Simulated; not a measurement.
# NdB6, r2SCAN: a self-consistent calculation at fixed positions

Program: an electronic-structure code (development build), plane waves with its own PAW datasets. The cell is a known structure type with other elements put in, at an estimated volume. It was generated, and needn't be a real material.

## Input

Lengths are in Å, energies in eV and positions fractional. Keys for the starting density, mixing and convergence are left out.

```yaml
crystal:
  lattice:
    - [4.11632239, 0.0, 0.0]
    - [0.0, 4.11632239, 0.0]
    - [0.0, 0.0, 4.11632239]
  atoms:
    - { symbol: Nd, position: [0.0, 0.0, 0.0] }
    - { symbol: B, position: [0.2043, 0.5, 0.5] }
    - { symbol: B, position: [0.5, 0.2043, 0.5] }
    - { symbol: B, position: [0.7957, 0.5, 0.5] }
    - { symbol: B, position: [0.5, 0.7957, 0.5] }
    - { symbol: B, position: [0.5, 0.5, 0.2043] }
    - { symbol: B, position: [0.5, 0.5, 0.7957] }
kpoints:
  mp_grid: { grid: [5, 5, 5], shift: [0.5, 0.5, 0.5] }
magnetization:
  spin_polarized: true
scf:
  occupations: { method: gaussian, width: 0.0899 }
hamiltonian:
  pseudopotentials: { kind: paw }
  xc: r2scan
basis:
  ecutwfc: 500
```

## Result

- Free energy: -8288.7808 eV per cell, -1184.1115 eV per atom (its zero depends on the PAW datasets)
- Energy extrapolated to zero smearing: -8288.7732 eV per cell
- Valence electrons: 32
- k-points at the start of the run: 63 (the crystal's symmetry wasn't imposed)
- Spin: collinear
- Total spin moment of the cell: about 3.4 μB

Electrons near each atom are the smooth valence density's integral over a sphere (radii in Å: Nd 1.40, B 1.15). The spheres may overlap, only waves up to 11 Å⁻¹ are summed, and the values aren't ionic charges. The spin moments are the program's own, from other spheres that don't overlap.

| Atom | Electrons | Spin moment, μB |
|---|---|---|
| Nd 1 | 11.52 | 3.36 |
| B 2 | 3.70 | 0.00 |
| B 3 | 3.70 | 0.00 |
| B 4 | 3.70 | 0.00 |
| B 5 | 3.70 | 0.00 |
| B 6 | 3.70 | 0.00 |
| B 7 | 3.70 | 0.00 |

Long-wave Fourier components of the smooth valence density, as its integral over the cell times exp(-iG·r), in electrons:

| h k l | d, Å | Re | Im |
|---|---|---|---|
| 0 0 1 | 4.116 | 1.99 | 0.00 |
| 0 1 0 | 4.116 | 1.99 | 0.00 |
| 1 0 0 | 4.116 | 1.99 | 0.00 |
| 0 1 1 | 2.911 | 7.51 | 0.00 |
| 0 1 -1 | 2.911 | 7.51 | 0.00 |
| 1 0 1 | 2.911 | 7.51 | 0.00 |
| 1 0 -1 | 2.911 | 7.51 | 0.00 |
| 1 1 0 | 2.911 | 7.51 | 0.00 |
| 1 -1 0 | 2.911 | 7.51 | 0.00 |
| 1 1 1 | 2.377 | 6.33 | 0.00 |
| 1 1 -1 | 2.377 | 6.34 | 0.00 |
| 1 -1 1 | 2.377 | 6.34 | 0.00 |
| 1 -1 -1 | 2.377 | 6.34 | 0.00 |
| 0 0 2 | 2.058 | 4.88 | 0.00 |

This state isn't known to be the ground state. An open f shell has many self-consistent states, and a run often ends in a higher one.
